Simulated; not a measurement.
# Ta4I2Pt4, r2SCAN: a self-consistent calculation at fixed positions

Program: an electronic-structure code (development build), plane waves with its own PAW datasets. The cell is a known structure type with other elements put in, at an estimated volume. It was generated, and needn't be a real material.

## Input

Lengths are in Å, energies in eV and positions fractional. Keys for the starting density, mixing and convergence are left out.

```yaml
crystal:
  lattice:
    - [3.825335, 0.0, 0.0]
    - [-1.912668, 3.31284, 0.0]
    - [0.0, 0.0, 16.775021]
  atoms:
    - { symbol: Ta, position: [0.0, 0.0, 0.39078] }
    - { symbol: Ta, position: [0.0, 0.0, 0.89078] }
    - { symbol: Ta, position: [0.0, 0.0, 0.10922] }
    - { symbol: Ta, position: [0.0, 0.0, 0.60922] }
    - { symbol: I, position: [0.6667, 0.3333, 0.25] }
    - { symbol: I, position: [0.3334, 0.6667, 0.75] }
    - { symbol: Pt, position: [0.6667, 0.3333, 0.50262] }
    - { symbol: Pt, position: [0.3334, 0.6667, 0.00262] }
    - { symbol: Pt, position: [0.6667, 0.3333, 0.99738] }
    - { symbol: Pt, position: [0.3333, 0.6666, 0.49738] }
kpoints:
  mp_grid: { grid: [5, 5, 1], shift: [0.0, 0.0, 0.0] }
magnetization:
  spin_polarized: false
scf:
  occupations: { method: fermi_dirac, width: 0.0112 }
  lower_state_search: "off"
hamiltonian:
  pseudopotentials: { kind: paw }
  xc: r2scan
basis:
  ecutwfc: 500
```

## Result

- Free energy: -104967.4115 eV per cell, -10496.7411 eV per atom (its zero depends on the PAW datasets)
- Energy extrapolated to zero smearing: -104967.4079 eV per cell
- Valence electrons: 158
- k-points at the start of the run: 13
- Spin: not polarised

Electrons near each atom are the smooth valence density's integral over a sphere (radii in Å: Ta 1.40, I 1.40, Pt 1.40). The spheres may overlap, only waves up to 11 Å⁻¹ are summed, and the values aren't ionic charges.

| Atom | Electrons |
|---|---|
| Ta 1 | 10.91 |
| Ta 2 | 10.91 |
| Ta 3 | 10.91 |
| Ta 4 | 10.91 |
| I 5 | 15.09 |
| I 6 | 15.09 |
| Pt 7 | 18.22 |
| Pt 8 | 18.22 |
| Pt 9 | 18.22 |
| Pt 10 | 18.22 |

Long-wave Fourier components of the smooth valence density, as its integral over the cell times exp(-iG·r), in electrons:

| h k l | d, Å | Re | Im |
|---|---|---|---|
| 0 0 2 | 8.387 | 45.0 | 0.00 |
| 0 0 4 | 4.194 | 47.3 | 0.00 |
| 0 1 0 | 3.313 | -5.84 | 0.00 |
| 1 -1 0 | 3.313 | -5.85 | 0.01 |
| 1 0 0 | 3.313 | -5.85 | 0.01 |
| 0 1 1 | 3.250 | -17.8 | 0.00 |
| 0 1 -1 | 3.250 | 17.9 | 0.00 |
| 1 -1 1 | 3.250 | -17.8 | 0.01 |
| 1 -1 -1 | 3.250 | 17.8 | -0.01 |
| 1 0 1 | 3.250 | 17.8 | 0.00 |
| 1 0 -1 | 3.250 | -17.9 | 0.01 |
| 0 1 2 | 3.081 | -6.41 | 0.00 |
| 0 1 -2 | 3.081 | -6.41 | 0.00 |
| 1 -1 2 | 3.081 | -6.41 | 0.00 |

This state isn't known to be the ground state.
